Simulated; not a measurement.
# Ga2B2O6, PBE: a self-consistent calculation at fixed positions

Program: an electronic-structure code (development build), plane waves with its own PAW datasets. The cell is disordered. It was generated, and needn't be a real material.

## Input

Lengths are in Å, energies in eV and positions fractional. Keys for the starting density, mixing and convergence are left out.

```yaml
crystal:
  lattice:
    - [4.291236, 0.355285, -0.138284]
    - [-0.088397, 4.667304, 0.123807]
    - [0.44282, 0.369792, 4.518191]
  atoms:
    - { symbol: Ga, position: [0.558804, 0.404496, 0.312227] }
    - { symbol: Ga, position: [0.124053, 0.062426, 0.74651] }
    - { symbol: B, position: [0.986035, 0.077374, 0.257445] }
    - { symbol: B, position: [0.52024, 0.900455, 0.402264] }
    - { symbol: O, position: [0.249037, 0.758318, 0.129728] }
    - { symbol: O, position: [0.923564, 0.683556, 0.434533] }
    - { symbol: O, position: [0.739303, 0.408076, 0.791064] }
    - { symbol: O, position: [0.032612, 0.458925, 0.052183] }
    - { symbol: O, position: [0.612692, 0.059123, 0.980739] }
    - { symbol: O, position: [0.221852, 0.532331, 0.680231] }
kpoints:
  mp_grid: { grid: [4, 4, 4], shift: [0.0, 0.5, 0.5] }
magnetization:
  spin_polarized: false
scf:
  occupations: { method: fermi_dirac }
  lower_state_search: "off"
hamiltonian:
  pseudopotentials: { kind: paw }
  xc: pbe
basis:
  ecutwfc: 420
```

## Result

- Free energy: -11258.3296 eV per cell, -1125.8330 eV per atom (its zero depends on the PAW datasets)
- Energy extrapolated to zero smearing: -11258.2648 eV per cell
- Valence electrons: 68
- k-points at the start of the run: 32
- Spin: not polarised

Electrons near each atom are the smooth valence density's integral over a sphere (radii in Å: Ga 1.40, B 1.15, O 0.95). The spheres may overlap, only waves up to 11 Å⁻¹ are summed, and the values aren't ionic charges.

| Atom | Electrons |
|---|---|
| Ga 1 | 12.06 |
| Ga 2 | 11.98 |
| B 3 | 2.53 |
| B 4 | 2.44 |
| O 5 | 5.53 |
| O 6 | 5.47 |
| O 7 | 5.40 |
| O 8 | 5.45 |
| O 9 | 5.46 |
| O 10 | 5.45 |

Long-wave Fourier components of the smooth valence density, as its integral over the cell times exp(-iG·r), in electrons:

| h k l | d, Å | Re | Im |
|---|---|---|---|
| 0 1 0 | 4.636 | -6.98 | -5.04 |
| 0 0 1 | 4.520 | 1.81 | 0.62 |
| 1 0 0 | 4.290 | 3.78 | -3.53 |
| 0 1 1 | 3.414 | 9.49 | 5.85 |
| 1 1 0 | 3.240 | 9.95 | -0.44 |
| 1 0 1 | 3.219 | 7.31 | 9.77 |
| 0 1 -1 | 3.084 | -0.15 | -11.3 |
| 1 -1 0 | 3.065 | -2.26 | -10.3 |
| 1 0 -1 | 3.014 | -5.57 | -11.8 |
| 1 1 1 | 2.798 | 6.86 | -4.76 |
| 1 -1 -1 | 2.561 | -7.30 | 2.74 |
| 1 -1 1 | 2.513 | -14.6 | 9.26 |
| 1 1 -1 | 2.495 | -10.6 | 1.04 |
| 0 2 0 | 2.318 | 13.2 | 0.60 |

This state isn't known to be the ground state.
